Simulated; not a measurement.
# Lu4In4Rh4, PBE: a self-consistent calculation at fixed positions

Program: an electronic-structure code (development build), plane waves with its own PAW datasets. The cell is strained, with displaced atoms. It was generated, and needn't be a real material.

## Input

Lengths are in Å, energies in eV and positions fractional. Keys for the starting density, mixing and convergence are left out.

```yaml
crystal:
  lattice:
    - [6.863695, -0.168641, -0.185998]
    - [-0.100926, 4.256825, -0.002158]
    - [-0.228543, -0.004431, 8.417851]
  atoms:
    - { symbol: Lu, position: [0.040004, 0.247835, 0.835507] }
    - { symbol: Lu, position: [0.469256, 0.758625, 0.321322] }
    - { symbol: Lu, position: [0.516139, 0.257324, 0.681886] }
    - { symbol: Lu, position: [0.935065, 0.764488, 0.188674] }
    - { symbol: In, position: [0.153194, 0.237905, 0.43955] }
    - { symbol: In, position: [0.345382, 0.773076, 0.950982] }
    - { symbol: In, position: [0.649015, 0.253626, 0.048859] }
    - { symbol: In, position: [0.845931, 0.734567, 0.556775] }
    - { symbol: Rh, position: [0.777686, 0.25843, 0.363124] }
    - { symbol: Rh, position: [0.760473, 0.754265, 0.85298] }
    - { symbol: Rh, position: [0.221892, 0.231954, 0.118012] }
    - { symbol: Rh, position: [0.248431, 0.711614, 0.649006] }
kpoints:
  mp_grid: { grid: [3, 4, 2], shift: [0.0, 0.0, 0.0] }
magnetization:
  spin_polarized: false
scf:
  occupations: { method: fermi_dirac }
  lower_state_search: "off"
hamiltonian:
  pseudopotentials: { kind: paw }
  xc: pbe
basis:
  ecutwfc: 420
```

## Result

- Free energy: -106940.2034 eV per cell, -8911.6836 eV per atom (its zero depends on the PAW datasets)
- Energy extrapolated to zero smearing: -106940.1024 eV per cell
- Valence electrons: 220
- k-points at the start of the run: 14
- Spin: not polarised

Electrons near each atom are the smooth valence density's integral over a sphere (radii in Å: Lu 1.40, In 1.40, Rh 1.40). The spheres may overlap, only waves up to 11 Å⁻¹ are summed, and the values aren't ionic charges.

| Atom | Electrons |
|---|---|
| Lu 1 | 22.99 |
| Lu 2 | 22.81 |
| Lu 3 | 22.90 |
| Lu 4 | 22.96 |
| In 5 | 11.68 |
| In 6 | 11.72 |
| In 7 | 11.64 |
| In 8 | 11.70 |
| Rh 9 | 16.41 |
| Rh 10 | 16.33 |
| Rh 11 | 16.37 |
| Rh 12 | 16.37 |

Long-wave Fourier components of the smooth valence density, as its integral over the cell times exp(-iG·r), in electrons:

| h k l | d, Å | Re | Im |
|---|---|---|---|
| 0 0 1 | 8.409 | 2.95 | 1.10 |
| 1 0 0 | 6.850 | 4.36 | 1.09 |
| 1 0 -1 | 5.458 | 6.88 | 2.21 |
| 1 0 1 | 5.175 | 21.1 | -5.15 |
| 0 1 0 | 4.253 | 1.20 | -0.53 |
| 0 0 2 | 4.204 | -28.4 | 4.55 |
| 0 1 -1 | 3.800 | -13.8 | 2.09 |
| 0 1 1 | 3.791 | 24.7 | -9.76 |
| 1 -1 0 | 3.694 | 8.29 | 3.03 |
| 1 0 -2 | 3.673 | 17.8 | -9.46 |
| 1 1 0 | 3.538 | -5.85 | -4.66 |
| 1 0 2 | 3.500 | -14.4 | 0.09 |
| 2 0 0 | 3.425 | 6.18 | 8.88 |
| 1 -1 -1 | 3.416 | 9.22 | 0.86 |

This state isn't known to be the ground state.
